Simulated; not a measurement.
# Yb2Cs2Se6Zn2, PBE: a self-consistent calculation at fixed positions

Program: an electronic-structure code (development build), plane waves with its own PAW datasets. The cell is disordered. It was generated, and needn't be a real material.

## Input

Lengths are in Å, energies in eV and positions fractional. Keys for the starting density, mixing and convergence are left out.

```yaml
crystal:
  lattice:
    - [7.251095, 0.474453, 0.30306]
    - [0.53759, 6.240193, 0.054956]
    - [-0.651317, -0.405274, 7.756753]
  atoms:
    - { symbol: Yb, position: [0.804237, 0.288946, 0.128186] }
    - { symbol: Yb, position: [0.23753, 0.711771, 0.859256] }
    - { symbol: Cs, position: [0.52003, 0.069795, 0.448825] }
    - { symbol: Cs, position: [0.736747, 0.548138, 0.712442] }
    - { symbol: Se, position: [0.891728, 0.023434, 0.766009] }
    - { symbol: Se, position: [0.759624, 0.819562, 0.09199] }
    - { symbol: Se, position: [0.077766, 0.601062, 0.190315] }
    - { symbol: Se, position: [0.124667, 0.993662, 0.2565] }
    - { symbol: Se, position: [0.294309, 0.255083, 0.091814] }
    - { symbol: Se, position: [0.466981, 0.557955, 0.269978] }
    - { symbol: Zn, position: [0.049651, 0.767305, 0.505841] }
    - { symbol: Zn, position: [0.176196, 0.233929, 0.77238] }
kpoints:
  mp_grid: { grid: [3, 3, 3], shift: [0.5, 0.0, 0.5] }
magnetization:
  spin_polarized: false
scf:
  occupations: { method: fermi_dirac }
  lower_state_search: "off"
hamiltonian:
  pseudopotentials: { kind: paw }
  xc: pbe
basis:
  ecutwfc: 420
```

## Result

- Free energy: -78387.7586 eV per cell, -6532.3132 eV per atom (its zero depends on the PAW datasets)
- Energy extrapolated to zero smearing: -78387.6146 eV per cell
- Valence electrons: 186
- k-points at the start of the run: 14
- Spin: not polarised

Electrons near each atom are the smooth valence density's integral over a sphere (radii in Å: Yb 1.40, Cs 1.40, Se 1.40, Zn 1.40). The spheres may overlap, only waves up to 11 Å⁻¹ are summed, and the values aren't ionic charges.

| Atom | Electrons |
|---|---|
| Yb 1 | 21.98 |
| Yb 2 | 21.97 |
| Cs 3 | 6.73 |
| Cs 4 | 6.72 |
| Se 5 | 15.02 |
| Se 6 | 14.95 |
| Se 7 | 15.08 |
| Se 8 | 15.06 |
| Se 9 | 14.99 |
| Se 10 | 14.92 |
| Zn 11 | 11.11 |
| Zn 12 | 11.09 |

Long-wave Fourier components of the smooth valence density, as its integral over the cell times exp(-iG·r), in electrons:

| h k l | d, Å | Re | Im |
|---|---|---|---|
| 0 0 1 | 7.779 | 40.7 | -27.7 |
| 1 0 0 | 7.184 | 34.3 | -17.1 |
| 0 1 0 | 6.186 | 1.09 | 9.97 |
| 1 0 -1 | 5.381 | 0.19 | -7.62 |
| 1 0 1 | 5.180 | 13.3 | 7.68 |
| 1 1 0 | 5.077 | 30.1 | 15.3 |
| 0 1 -1 | 4.949 | -0.37 | -23.5 |
| 0 1 1 | 4.741 | -15.5 | 4.06 |
| 1 1 -1 | 4.380 | 2.10 | -2.38 |
| 1 -1 0 | 4.376 | 6.73 | -0.45 |
| 1 1 1 | 4.134 | -4.43 | 1.17 |
| 0 0 2 | 3.889 | -40.4 | -22.7 |
| 1 -1 1 | 3.827 | -15.9 | 14.9 |
| 1 -1 -1 | 3.801 | 9.72 | 17.3 |

This state isn't known to be the ground state.
